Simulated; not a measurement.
# PrAu2, r2SCAN: a self-consistent calculation at fixed positions

Program: an electronic-structure code (development build), plane waves with its own PAW datasets. The cell is a known structure type with other elements put in, then strained and with its atoms displaced. It was generated, and needn't be a real material.

## Input

Lengths are in Å, energies in eV and positions fractional. Keys for the starting density, mixing and convergence are left out.

```yaml
crystal:
  lattice:
    - [-0.037623, 3.661855, 0.0434]
    - [3.746418, -0.037623, 0.069842]
    - [1.76959, 1.759416, -4.413038]
  atoms:
    - { symbol: Pr, position: [0.009189, 0.99092, 0.010369] }
    - { symbol: Au, position: [0.308517, 0.312171, 0.344269] }
    - { symbol: Au, position: [0.668787, 0.671966, 0.651524] }
kpoints:
  mp_grid: { grid: [5, 5, 4], shift: [0.0, 0.0, 0.0] }
magnetization:
  spin_polarized: false
scf:
  occupations: { method: cold, width: 0.0753 }
  lower_state_search: standard
hamiltonian:
  pseudopotentials: { kind: paw }
  xc: r2scan
basis:
  ecutwfc: 500
```

## Result

- Free energy: -33276.2832 eV per cell, -11092.0944 eV per atom (its zero depends on the PAW datasets)
- Energy extrapolated to zero smearing: -33276.2791 eV per cell
- Valence electrons: 51
- k-points at the start of the run: 51
- Spin: not polarised

Electrons near each atom are the smooth valence density's integral over a sphere (radii in Å: Pr 1.40, Au 1.40). The spheres may overlap, only waves up to 11 Å⁻¹ are summed, and the values aren't ionic charges.

| Atom | Electrons |
|---|---|
| Pr 1 | 10.54 |
| Au 2 | 18.01 |
| Au 3 | 18.00 |

Long-wave Fourier components of the smooth valence density, as its integral over the cell times exp(-iG·r), in electrons:

| h k l | d, Å | Re | Im |
|---|---|---|---|
| 0 0 1 | 4.466 | -8.71 | -0.78 |
| 0 1 0 | 3.501 | -4.53 | -0.17 |
| 1 0 0 | 3.416 | -4.47 | -1.17 |
| 0 1 1 | 3.407 | -6.47 | -0.89 |
| 1 0 1 | 3.359 | -6.50 | -1.90 |
| 1 -1 0 | 2.645 | 25.3 | -0.08 |
| 1 1 1 | 2.590 | 24.4 | 2.42 |
| 0 1 -1 | 2.375 | 21.6 | 1.09 |
| 1 0 -1 | 2.338 | 21.1 | 1.04 |
| 0 1 2 | 2.288 | 20.5 | 1.08 |
| 1 -1 1 | 2.285 | -6.37 | -0.97 |
| 1 1 0 | 2.284 | -7.46 | -1.34 |
| 1 0 2 | 2.283 | 20.4 | 1.06 |
| 1 -1 -1 | 2.267 | -6.31 | -0.24 |

This state isn't known to be the ground state.
